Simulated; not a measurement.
# Be2LuB2, PBE: a self-consistent calculation at fixed positions

Program: an electronic-structure code (development build), plane waves with its own PAW datasets. The cell is a known structure type with other elements put in, at an estimated volume. It was generated, and needn't be a real material.

## Input

Lengths are in Å, energies in eV and positions fractional. Keys for the starting density, mixing and convergence are left out.

```yaml
crystal:
  lattice:
    - [0.0, 3.363299, 0.0]
    - [3.363299, 0.0, 0.0]
    - [1.68165, 1.68165, -4.463893]
  atoms:
    - { symbol: Be, position: [0.75, 0.25, 0.5] }
    - { symbol: Be, position: [0.25, 0.75, 0.5] }
    - { symbol: Lu, position: [0.0, 0.0, 0.0] }
    - { symbol: B, position: [0.375, 0.375, 0.25] }
    - { symbol: B, position: [0.625, 0.625, 0.75] }
kpoints:
  mp_grid: { grid: [6, 6, 4], shift: [0.0, 0.0, 0.0] }
magnetization:
  spin_polarized: false
scf:
  occupations: { method: fermi_dirac }
  lower_state_search: "off"
hamiltonian:
  pseudopotentials: { kind: paw }
  xc: pbe
basis:
  ecutwfc: 420
```

## Result

- Free energy: -15231.5098 eV per cell, -3046.3020 eV per atom (its zero depends on the PAW datasets)
- Energy extrapolated to zero smearing: -15231.4935 eV per cell
- Valence electrons: 35
- k-points at the start of the run: 47
- Spin: not polarised

Electrons near each atom are the smooth valence density's integral over a sphere (radii in Å: Be 1.31, Lu 1.40, B 1.15). The spheres may overlap, only waves up to 11 Å⁻¹ are summed, and the values aren't ionic charges.

| Atom | Electrons |
|---|---|
| Be 1 | 2.57 |
| Be 2 | 2.57 |
| Lu 3 | 23.16 |
| B 4 | 2.86 |
| B 5 | 2.86 |

Long-wave Fourier components of the smooth valence density, as its integral over the cell times exp(-iG·r), in electrons:

| h k l | d, Å | Re | Im |
|---|---|---|---|
| 0 0 1 | 4.464 | 18.3 | 0.00 |
| 0 1 0 | 3.147 | 15.5 | 0.00 |
| 1 0 0 | 3.147 | 15.5 | 0.00 |
| 0 1 1 | 3.147 | 15.5 | 0.00 |
| 1 0 1 | 3.147 | 15.5 | 0.00 |
| 1 1 1 | 2.378 | 15.7 | 0.00 |
| 1 -1 0 | 2.378 | 15.7 | 0.00 |
| 0 0 2 | 2.232 | 12.8 | 0.00 |
| 0 1 -1 | 2.229 | 15.0 | 0.00 |
| 1 0 -1 | 2.229 | 15.0 | 0.00 |
| 0 1 2 | 2.229 | 15.0 | 0.00 |
| 1 0 2 | 2.229 | 15.0 | 0.00 |
| 1 1 0 | 2.099 | 13.4 | 0.00 |
| 1 1 2 | 2.099 | 13.4 | 0.00 |

This state isn't known to be the ground state.
